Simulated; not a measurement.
# Yb4N4Al4, RPBE +U: a self-consistent calculation at fixed positions

Program: an electronic-structure code (development build), plane waves with its own PAW datasets. The cell is a known structure type with other elements put in, then strained and with its atoms displaced. It was generated, and needn't be a real material.

## Input

Lengths are in Å, energies in eV and positions fractional. Keys for the starting density, mixing and convergence are left out.

```yaml
crystal:
  lattice:
    - [6.654311, -0.068347, -0.010522]
    - [-0.04171, 3.986592, 0.052459]
    - [-0.012283, 0.100354, 7.784775]
  atoms:
    - { symbol: Yb, position: [0.022507, 0.1966, 0.688017] }
    - { symbol: Yb, position: [0.460068, 0.734742, 0.179626] }
    - { symbol: Yb, position: [0.515169, 0.265799, 0.806172] }
    - { symbol: Yb, position: [0.980504, 0.780739, 0.316637] }
    - { symbol: "N", position: [0.262608, 0.255514, 0.357738] }
    - { symbol: "N", position: [0.215971, 0.770882, 0.894117] }
    - { symbol: "N", position: [0.751276, 0.2195, 0.126846] }
    - { symbol: "N", position: [0.745685, 0.781893, 0.6199] }
    - { symbol: Al, position: [0.131837, 0.272081, 0.061604] }
    - { symbol: Al, position: [0.364301, 0.750561, 0.56812] }
    - { symbol: Al, position: [0.636008, 0.241426, 0.449098] }
    - { symbol: Al, position: [0.847865, 0.768536, 0.940894] }
kpoints:
  mp_grid: { grid: [3, 5, 3], shift: [0.5, 0.0, 0.0] }
magnetization:
  spin_polarized: false
scf:
  occupations: { method: fermi_dirac }
hamiltonian:
  pseudopotentials: { kind: paw }
  xc: rpbe
  hubbard:
    projectors: all-electron-ortho-atomic
    sites: [{ species: Yb, l: f, u_eff: 7.04 }]
basis:
  ecutwfc: 420
```

## Result

- Free energy: -58928.5009 eV per cell, -4910.7084 eV per atom (its zero depends on the PAW datasets)
- Energy extrapolated to zero smearing: -58928.4083 eV per cell
- Valence electrons: 128
- k-points at the start of the run: 23
- Spin: not polarised

Electrons near each atom are the smooth valence density's integral over a sphere (radii in Å: Yb 1.40, N 1.02, Al 1.40). The spheres may overlap, only waves up to 11 Å⁻¹ are summed, and the values aren't ionic charges.

| Atom | Electrons |
|---|---|
| Yb 1 | 22.20 |
| Yb 2 | 22.17 |
| Yb 3 | 22.20 |
| Yb 4 | 22.17 |
| N 5 | 4.51 |
| N 6 | 4.51 |
| N 7 | 4.48 |
| N 8 | 4.53 |
| Al 9 | 1.99 |
| Al 10 | 1.98 |
| Al 11 | 1.97 |
| Al 12 | 1.96 |

Eigenvalues of the Hubbard occupation matrices (for one spin):

- Yb 1 4f: 0.99 0.99 0.99 1.00 1.00 1.00 1.00
- Yb 2 4f: 0.99 0.99 0.99 0.99 1.00 1.00 1.00
- Yb 3 4f: 0.99 0.99 0.99 1.00 1.00 1.00 1.00
- Yb 4 4f: 0.99 0.99 0.99 1.00 1.00 1.00 1.00

Long-wave Fourier components of the smooth valence density, as its integral over the cell times exp(-iG·r), in electrons:

| h k l | d, Å | Re | Im |
|---|---|---|---|
| 0 0 1 | 7.783 | 0.30 | 0.32 |
| 1 0 0 | 6.653 | 0.77 | -3.45 |
| 1 0 -1 | 5.064 | -24.3 | -1.60 |
| 1 0 1 | 5.050 | -28.6 | -2.53 |
| 0 1 0 | 3.985 | 8.23 | 0.66 |
| 0 0 2 | 3.891 | -48.9 | -2.03 |
| 0 1 1 | 3.585 | 48.7 | 3.57 |
| 0 1 -1 | 3.510 | -57.5 | -1.88 |
| 1 -1 0 | 3.450 | 11.2 | -0.89 |
| 1 1 0 | 3.388 | 14.0 | 3.17 |
| 1 0 -2 | 3.363 | -4.89 | -1.13 |
| 1 0 2 | 3.355 | 5.29 | 5.26 |
| 2 0 0 | 3.327 | 51.4 | 3.36 |
| 1 -1 -1 | 3.183 | -17.5 | -3.48 |

This state isn't known to be the ground state.
